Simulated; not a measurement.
# PtTl2Cl6Br, PBE: a self-consistent calculation at fixed positions

Program: an electronic-structure code (development build), plane waves with its own PAW datasets. The cell is a crystal's, with a point defect. It was generated, and needn't be a real material.

## Input

Lengths are in Å, energies in eV and positions fractional. Keys for the starting density, mixing and convergence are left out.

```yaml
crystal:
  lattice:
    - [-0.034965, 5.282206, 5.252976]
    - [5.003457, 0.154284, 5.063727]
    - [5.189615, 5.279115, -0.031874]
  atoms:
    - { symbol: Pt, position: [0.01094, 0.006933, 0.972589] }
    - { symbol: Tl, position: [0.259202, 0.242186, 0.262454] }
    - { symbol: Tl, position: [0.767179, 0.743327, 0.72048] }
    - { symbol: Cl, position: [0.782722, 0.223571, 0.230982] }
    - { symbol: Cl, position: [0.232053, 0.741208, 0.302084] }
    - { symbol: Cl, position: [0.248083, 0.752719, 0.77049] }
    - { symbol: Cl, position: [0.789166, 0.216364, 0.764789] }
    - { symbol: Cl, position: [0.231085, 0.2302, 0.785506] }
    - { symbol: Cl, position: [0.755123, 0.734156, 0.270649] }
    - { symbol: Br, position: [0.480727, 0.486067, 0.482802] }
kpoints:
  mp_grid: { grid: [3, 3, 3], shift: [0.5, 0.0, 0.0] }
magnetization:
  spin_polarized: false
scf:
  occupations: { method: fermi_dirac }
  lower_state_search: "off"
hamiltonian:
  pseudopotentials: { kind: paw }
  xc: pbe
basis:
  ecutwfc: 420
```

## Result

- Free energy: -44675.2830 eV per cell, -4467.5283 eV per atom (its zero depends on the PAW datasets)
- Energy extrapolated to zero smearing: -44675.2200 eV per cell
- Valence electrons: 93
- k-points at the start of the run: 14
- Spin: not polarised

Electrons near each atom are the smooth valence density's integral over a sphere (radii in Å: Pt 1.40, Tl 1.40, Cl 1.28, Br 1.40). The spheres may overlap, only waves up to 11 Å⁻¹ are summed, and the values aren't ionic charges.

| Atom | Electrons |
|---|---|
| Pt 1 | 16.99 |
| Tl 2 | 11.06 |
| Tl 3 | 11.07 |
| Cl 4 | 6.19 |
| Cl 5 | 6.18 |
| Cl 6 | 6.23 |
| Cl 7 | 6.27 |
| Cl 8 | 6.24 |
| Cl 9 | 6.12 |
| Br 10 | 6.06 |

Long-wave Fourier components of the smooth valence density, as its integral over the cell times exp(-iG·r), in electrons:

| h k l | d, Å | Re | Im |
|---|---|---|---|
| 1 0 0 | 6.047 | 14.9 | -1.87 |
| 0 0 1 | 6.045 | 7.75 | 2.12 |
| 1 1 1 | 5.992 | 14.1 | -0.64 |
| 0 1 0 | 5.758 | 12.2 | -0.89 |
| 1 0 1 | 5.200 | 11.3 | 3.69 |
| 1 1 0 | 5.169 | 10.7 | -1.11 |
| 0 1 1 | 5.109 | 10.8 | -1.40 |
| 2 1 1 | 3.725 | 24.0 | 0.95 |
| 1 0 -1 | 3.716 | 23.3 | -5.13 |
| 1 1 2 | 3.701 | 23.6 | 7.15 |
| 0 1 -1 | 3.610 | 24.0 | -7.59 |
| 1 -1 0 | 3.590 | 24.1 | 0.26 |
| 1 2 1 | 3.557 | 23.0 | 1.31 |
| 2 1 0 | 3.172 | 9.23 | -3.30 |

This state isn't known to be the ground state.
